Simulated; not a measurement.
# OsCs2Cl6, a composed functional: a self-consistent calculation at fixed positions

Program: an electronic-structure code (development build), plane waves with its own PAW datasets. The cell is a known structure type with other elements put in, at an estimated volume. It was generated, and needn't be a real material.

## Input

Lengths are in Å, energies in eV and positions fractional. Keys for the starting density, mixing and convergence are left out.

```yaml
crystal:
  lattice:
    - [0.0, 5.034306, 5.034306]
    - [5.034306, 0.0, 5.034306]
    - [5.034306, 5.034306, 0.0]
  atoms:
    - { symbol: Os, position: [0.0, 0.0, 0.0] }
    - { symbol: Cs, position: [0.25, 0.25, 0.25] }
    - { symbol: Cs, position: [0.75, 0.75, 0.75] }
    - { symbol: Cl, position: [0.76, 0.24, 0.24] }
    - { symbol: Cl, position: [0.24, 0.76, 0.24] }
    - { symbol: Cl, position: [0.24, 0.76, 0.76] }
    - { symbol: Cl, position: [0.76, 0.24, 0.76] }
    - { symbol: Cl, position: [0.24, 0.24, 0.76] }
    - { symbol: Cl, position: [0.76, 0.76, 0.24] }
kpoints:
  mp_grid: { grid: [3, 3, 3], shift: [0.0, 0.0, 0.0] }
magnetization:
  spin_polarized: false
scf:
  occupations: { method: cold, width: 0.1725 }
  lower_state_search: "off"
hamiltonian:
  pseudopotentials: { kind: paw }
  xc: { exchange: r2scan, correlation: pbe }
basis:
  ecutwfc: 500
```

## Result

- Free energy: -29280.8404 eV per cell, -3253.4267 eV per atom (its zero depends on the PAW datasets)
- Energy extrapolated to zero smearing: -29280.8242 eV per cell
- Valence electrons: 76
- k-points at the start of the run: 4
- Spin: not polarised

Electrons near each atom are the smooth valence density's integral over a sphere (radii in Å: Os 1.40, Cs 1.40, Cl 1.28). The spheres may overlap, only waves up to 11 Å⁻¹ are summed, and the values aren't ionic charges.

| Atom | Electrons |
|---|---|
| Os 1 | 14.55 |
| Cs 2 | 6.71 |
| Cs 3 | 6.71 |
| Cl 4 | 6.24 |
| Cl 5 | 6.24 |
| Cl 6 | 6.24 |
| Cl 7 | 6.24 |
| Cl 8 | 6.24 |
| Cl 9 | 6.24 |

Long-wave Fourier components of the smooth valence density, as its integral over the cell times exp(-iG·r), in electrons:

| h k l | d, Å | Re | Im |
|---|---|---|---|
| 0 0 1 | 5.813 | 15.6 | 0.00 |
| 0 1 0 | 5.813 | 15.6 | 0.00 |
| 1 0 0 | 5.813 | 15.6 | 0.00 |
| 1 1 1 | 5.813 | 15.6 | 0.00 |
| 0 1 1 | 5.034 | 12.1 | 0.00 |
| 1 0 1 | 5.034 | 12.1 | 0.00 |
| 1 1 0 | 5.034 | 12.1 | 0.00 |
| 0 1 -1 | 3.560 | 9.80 | 0.00 |
| 1 0 -1 | 3.560 | 9.80 | 0.00 |
| 1 1 2 | 3.560 | 9.80 | 0.00 |
| 1 2 1 | 3.560 | 9.80 | 0.00 |
| 1 -1 0 | 3.560 | 9.80 | 0.00 |
| 2 1 1 | 3.560 | 9.80 | 0.00 |
| 0 1 2 | 3.036 | 8.59 | 0.00 |

This state isn't known to be the ground state.
